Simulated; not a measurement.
# Mo4S8Ga, a composed functional: a self-consistent calculation at fixed positions

Program: an electronic-structure code (development build), plane waves with its own PAW datasets. The cell is strained, with displaced atoms. It was generated, and needn't be a real material.

## Input

Lengths are in Å, energies in eV and positions fractional. Keys for the starting density, mixing and convergence are left out.

```yaml
crystal:
  lattice:
    - [0.031537, 4.787339, 4.679111]
    - [4.763691, -0.020198, 4.730846]
    - [4.755478, 4.83086, -0.011985]
  atoms:
    - { symbol: Mo, position: [0.404401, 0.382596, 0.409914] }
    - { symbol: Mo, position: [0.806475, 0.393181, 0.400631] }
    - { symbol: Mo, position: [0.402557, 0.377858, 0.819137] }
    - { symbol: Mo, position: [0.423588, 0.772221, 0.415173] }
    - { symbol: S, position: [0.635648, 0.62296, 0.646884] }
    - { symbol: S, position: [0.100818, 0.62686, 0.649124] }
    - { symbol: S, position: [0.62283, 0.614498, 0.120462] }
    - { symbol: S, position: [0.62225, 0.095202, 0.636199] }
    - { symbol: S, position: [0.167528, 0.095405, 0.151471] }
    - { symbol: S, position: [0.601593, 0.144185, 0.108672] }
    - { symbol: S, position: [0.142781, 0.129896, 0.612226] }
    - { symbol: S, position: [0.120143, 0.62456, 0.136359] }
    - { symbol: Ga, position: [0.998603, 0.997548, 0.970592] }
kpoints:
  mp_grid: { grid: [4, 3, 3], shift: [0.0, 0.0, 0.0] }
magnetization:
  spin_polarized: false
scf:
  occupations: { method: fermi_dirac, width: 0.0189 }
  lower_state_search: "off"
hamiltonian:
  pseudopotentials: { kind: paw }
  xc:
    exchange: { pbe: { weight: 1.0, kappa: 0.709, mu: 0.2766 } }
    correlation: pbesol
basis:
  ecutwfc: 420
```

## Result

- Free energy: -31125.7665 eV per cell, -2394.2897 eV per atom (its zero depends on the PAW datasets)
- Energy extrapolated to zero smearing: -31125.7612 eV per cell
- Valence electrons: 117
- k-points at the start of the run: 19
- Spin: not polarised

Electrons near each atom are the smooth valence density's integral over a sphere (radii in Å: Mo 1.40, S 1.32, Ga 1.40). The spheres may overlap, only waves up to 11 Å⁻¹ are summed, and the values aren't ionic charges.

| Atom | Electrons |
|---|---|
| Mo 1 | 13.36 |
| Mo 2 | 13.16 |
| Mo 3 | 13.25 |
| Mo 4 | 13.35 |
| S 5 | 5.81 |
| S 6 | 5.69 |
| S 7 | 5.94 |
| S 8 | 5.85 |
| S 9 | 5.47 |
| S 10 | 5.61 |
| S 11 | 5.74 |
| S 12 | 5.58 |
| Ga 13 | 12.97 |

Long-wave Fourier components of the smooth valence density, as the integral over the cell of the density times exp(-iG·r), in electrons:

| h k l | d, Å | Re | Im |
|---|---|---|---|
| 0 1 0 | 5.524 | -12.6 | -10.6 |
| 0 0 1 | 5.511 | -12.4 | -5.62 |
| 1 1 1 | 5.493 | -12.1 | 11.9 |
| 1 0 0 | 5.444 | -14.9 | -8.33 |
| 1 0 1 | 4.819 | 21.5 | 0.43 |
| 0 1 1 | 4.744 | 22.2 | 2.79 |
| 1 1 0 | 4.710 | 19.9 | 0.87 |
| 0 1 -1 | 3.391 | 13.0 | -2.89 |
| 1 1 2 | 3.389 | 12.0 | 5.30 |
| 1 -1 0 | 3.372 | 14.2 | -3.03 |
| 1 2 1 | 3.357 | 12.7 | 2.14 |
| 2 1 1 | 3.346 | 12.9 | 1.78 |
| 1 0 -1 | 3.329 | 12.1 | -2.25 |
| 1 0 2 | 2.908 | 9.38 | -7.42 |

This state isn't known to be the ground state.
